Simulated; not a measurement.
# O6Rb2Na4B2N, r2SCAN: a self-consistent calculation at fixed positions

Program: an electronic-structure code (development build), plane waves with its own PAW datasets. The cell is a crystal's, with a point defect. It was generated, and needn't be a real material.

## Input

Lengths are in Å, energies in eV and positions fractional. Keys for the starting density, mixing and convergence are left out.

```yaml
crystal:
  lattice:
    - [6.405724, -0.054495, 0.111204]
    - [-0.05047, 5.695578, 0.039156]
    - [0.100615, 0.038252, 5.591328]
  atoms:
    - { symbol: O, position: [0.257441, 0.952501, 0.65172] }
    - { symbol: O, position: [0.244764, 0.529351, 0.65057] }
    - { symbol: O, position: [0.751195, 0.042596, 0.361775] }
    - { symbol: O, position: [0.751788, 0.464814, 0.335953] }
    - { symbol: Rb, position: [0.744853, 0.752356, 0.895797] }
    - { symbol: Rb, position: [0.249364, 0.247424, 0.112292] }
    - { symbol: O, position: [0.24673, 0.748668, 0.03992] }
    - { symbol: O, position: [0.752757, 0.253045, 0.982974] }
    - { symbol: Na, position: [0.48037, 0.750571, 0.359661] }
    - { symbol: Na, position: [0.010992, 0.745691, 0.36918] }
    - { symbol: Na, position: [0.990441, 0.260102, 0.629926] }
    - { symbol: Na, position: [0.523267, 0.261146, 0.638576] }
    - { symbol: B, position: [0.256539, 0.756087, 0.779104] }
    - { symbol: B, position: [0.752471, 0.244391, 0.207057] }
    - { symbol: "N", position: [0.153122, 0.885607, 0.900493] }
kpoints:
  mp_grid: { grid: [3, 3, 3], shift: [0.0, 0.5, 0.0] }
magnetization:
  spin_polarized: false
scf:
  occupations: { method: methfessel_paxton, width: 0.1 }
  lower_state_search: "off"
hamiltonian:
  pseudopotentials: { kind: paw }
  xc: r2scan
basis:
  ecutwfc: 500
```

## Result

- Free energy: -16621.0584 eV per cell, -1108.0706 eV per atom (its zero depends on the PAW datasets)
- Energy extrapolated to zero smearing: -16621.0578 eV per cell
- Valence electrons: 101
- k-points at the start of the run: 14
- Spin: not polarised

Electrons near each atom are the smooth valence density's integral over a sphere (radii in Å: O 0.95, Rb 1.40, Na 1.40, B 1.15, N 1.02). The spheres may overlap, only waves up to 11 Å⁻¹ are summed, and the values aren't ionic charges.

| Atom | Electrons |
|---|---|
| O 1 | 5.99 |
| O 2 | 5.79 |
| O 3 | 5.82 |
| O 4 | 5.81 |
| Rb 5 | 7.51 |
| Rb 6 | 7.53 |
| O 7 | 6.21 |
| O 8 | 5.98 |
| Na 9 | 8.41 |
| Na 10 | 8.39 |
| Na 11 | 8.38 |
| Na 12 | 8.38 |
| B 13 | 6.54 |
| B 14 | 5.49 |
| N 15 | 6.22 |

Long-wave Fourier components of the smooth valence density, as its integral over the cell times exp(-iG·r), in electrons:

| h k l | d, Å | Re | Im |
|---|---|---|---|
| 1 0 0 | 6.402 | 2.79 | -3.40 |
| 0 1 0 | 5.694 | 2.06 | 2.82 |
| 0 0 1 | 5.588 | -8.01 | 1.55 |
| 1 -1 0 | 4.293 | -11.7 | -3.71 |
| 1 0 1 | 4.286 | 13.0 | -1.03 |
| 1 1 0 | 4.218 | 14.1 | -1.31 |
| 1 0 -1 | 4.138 | -10.1 | -3.27 |
| 0 1 1 | 4.017 | 10.9 | 3.55 |
| 0 1 -1 | 3.961 | -5.27 | 0.46 |
| 1 -1 1 | 3.426 | 4.09 | -3.51 |
| 1 1 1 | 3.423 | 1.01 | 0.16 |
| 1 -1 -1 | 3.383 | 0.17 | -3.63 |
| 1 1 -1 | 3.313 | 1.94 | -3.24 |
| 2 0 0 | 3.201 | -14.7 | -3.67 |

This state isn't known to be the ground state.
